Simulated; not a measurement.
# Se6Zr2, r2SCAN: a self-consistent calculation at fixed positions

Program: an electronic-structure code (development build), plane waves with its own PAW datasets. The cell is strained, with displaced atoms. It was generated, and needn't be a real material.

## Input

Lengths are in Å, energies in eV and positions fractional. Keys for the starting density, mixing and convergence are left out.

```yaml
crystal:
  lattice:
    - [5.613596, 0.004803, 0.002689]
    - [0.003328, 3.719968, 0.051177]
    - [-1.270821, 0.126737, 9.331951]
  atoms:
    - { symbol: Se, position: [0.759035, 0.246015, 0.553597] }
    - { symbol: Se, position: [0.236598, 0.741725, 0.450893] }
    - { symbol: Zr, position: [0.28628, 0.248728, 0.652265] }
    - { symbol: Zr, position: [0.727646, 0.752593, 0.348013] }
    - { symbol: Se, position: [0.456914, 0.258598, 0.169224] }
    - { symbol: Se, position: [0.550667, 0.746854, 0.828103] }
    - { symbol: Se, position: [0.882199, 0.235507, 0.17081] }
    - { symbol: Se, position: [0.114906, 0.744671, 0.832298] }
kpoints:
  mp_grid: { grid: [3, 5, 2], shift: [0.5, 0.0, 0.5] }
magnetization:
  spin_polarized: false
scf:
  occupations: { method: fermi_dirac, width: 0.0151 }
  lower_state_search: "off"
hamiltonian:
  pseudopotentials: { kind: paw }
  xc: r2scan
basis:
  ecutwfc: 500
```

## Result

- Free energy: -41268.3523 eV per cell, -5158.5440 eV per atom (its zero depends on the PAW datasets)
- Energy extrapolated to zero smearing: -41268.3523 eV per cell
- Valence electrons: 120
- k-points at the start of the run: 15
- Spin: not polarised

Electrons near each atom are the smooth valence density's integral over a sphere (radii in Å: Se 1.40, Zr 1.40). The spheres may overlap, only waves up to 11 Å⁻¹ are summed, and the values aren't ionic charges.

| Atom | Electrons |
|---|---|
| Se 1 | 15.18 |
| Se 2 | 15.20 |
| Zr 3 | 9.93 |
| Zr 4 | 9.94 |
| Se 5 | 15.03 |
| Se 6 | 15.01 |
| Se 7 | 15.08 |
| Se 8 | 15.01 |

Long-wave Fourier components of the smooth valence density, as its integral over the cell times exp(-iG·r), in electrons:

| h k l | d, Å | Re | Im |
|---|---|---|---|
| 0 0 1 | 9.330 | -12.2 | 0.41 |
| 1 0 0 | 5.563 | -7.42 | 1.00 |
| 1 0 -1 | 5.088 | -17.3 | 0.78 |
| 0 0 2 | 4.665 | -12.8 | -0.56 |
| 1 0 1 | 4.518 | 11.2 | -0.40 |
| 1 0 -2 | 3.838 | -3.80 | -2.64 |
| 0 1 0 | 3.719 | -0.35 | 0.04 |
| 0 1 1 | 3.488 | -22.5 | -0.76 |
| 0 1 -1 | 3.422 | 22.7 | 0.65 |
| 1 0 2 | 3.359 | 14.5 | 0.21 |
| 0 0 3 | 3.110 | -45.0 | 0.61 |
| 1 1 0 | 3.099 | 20.0 | 3.07 |
| 1 -1 0 | 3.084 | -17.7 | 0.80 |
| 1 -1 -1 | 3.017 | 12.8 | 0.71 |

This state isn't known to be the ground state.
